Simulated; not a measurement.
# La3Sn6Co2, r2SCAN: a self-consistent calculation at fixed positions

Program: an electronic-structure code (development build), plane waves with its own PAW datasets. The cell is a crystal's, with a point defect. It was generated, and needn't be a real material.

## Input

Lengths are in Å, energies in eV and positions fractional. Keys for the starting density, mixing and convergence are left out.

```yaml
crystal:
  lattice:
    - [4.456788, -0.006061, 0.00528]
    - [2.246618, -13.457536, 0.035715]
    - [-0.005291, 0.011025, -4.476144]
  atoms:
    - { symbol: La, position: [0.218625, 0.628875, 0.018922] }
    - { symbol: La, position: [0.81312, 0.370539, 0.97828] }
    - { symbol: Sn, position: [0.074837, 0.826031, 0.513744] }
    - { symbol: Sn, position: [0.909964, 0.187038, 0.488084] }
    - { symbol: La, position: [0.548271, 0.990645, 0.479676] }
    - { symbol: Sn, position: [0.282847, 0.442396, 0.481853] }
    - { symbol: Sn, position: [0.738932, 0.563074, 0.518992] }
    - { symbol: Sn, position: [0.40208, 0.186329, 0.994637] }
    - { symbol: Sn, position: [0.539353, 0.826267, 0.992688] }
    - { symbol: Co, position: [0.367966, 0.255018, 0.508413] }
    - { symbol: Co, position: [0.611171, 0.75233, 0.52493] }
kpoints:
  mp_grid: { grid: [4, 2, 4], shift: [0.0, 0.0, 0.5] }
magnetization:
  spin_polarized: false
scf:
  occupations: { method: fermi_dirac }
  lower_state_search: "off"
hamiltonian:
  pseudopotentials: { kind: paw }
  xc: r2scan
basis:
  ecutwfc: 500
```

## Result

- Free energy: -65293.1649 eV per cell, -5935.7423 eV per atom (its zero depends on the PAW datasets)
- Energy extrapolated to zero smearing: -65293.0140 eV per cell
- Valence electrons: 151
- k-points at the start of the run: 16
- Spin: not polarised

Electrons near each atom are the smooth valence density's integral over a sphere (radii in Å: La 1.40, Sn 1.40, Co 1.39). The spheres may overlap, only waves up to 11 Å⁻¹ are summed, and the values aren't ionic charges.

| Atom | Electrons |
|---|---|
| La 1 | 8.22 |
| La 2 | 8.24 |
| Sn 3 | 12.51 |
| Sn 4 | 12.47 |
| La 5 | 8.23 |
| Sn 6 | 12.53 |
| Sn 7 | 12.53 |
| Sn 8 | 12.47 |
| Sn 9 | 12.53 |
| Co 10 | 17.15 |
| Co 11 | 17.10 |

Long-wave Fourier components of the smooth valence density, as its integral over the cell times exp(-iG·r), in electrons:

| h k l | d, Å | Re | Im |
|---|---|---|---|
| 0 1 0 | 13.454 | -6.39 | 0.10 |
| 0 2 0 | 6.727 | -37.7 | 4.46 |
| 0 3 0 | 4.485 | -32.5 | 6.68 |
| 0 0 1 | 4.476 | -44.0 | 3.41 |
| 1 1 0 | 4.399 | -24.0 | -1.73 |
| 1 0 0 | 4.395 | -27.2 | -2.27 |
| 0 1 -1 | 4.253 | 7.40 | -0.13 |
| 0 1 1 | 4.241 | 1.83 | -1.01 |
| 1 2 0 | 3.995 | 17.0 | 2.03 |
| 1 -1 0 | 3.987 | 12.1 | 4.28 |
| 0 2 -1 | 3.735 | 9.28 | 2.57 |
| 0 2 1 | 3.718 | 6.91 | -5.64 |
| 1 3 0 | 3.437 | 6.67 | 4.05 |
| 1 -2 0 | 3.428 | 8.50 | 5.71 |

This state isn't known to be the ground state.
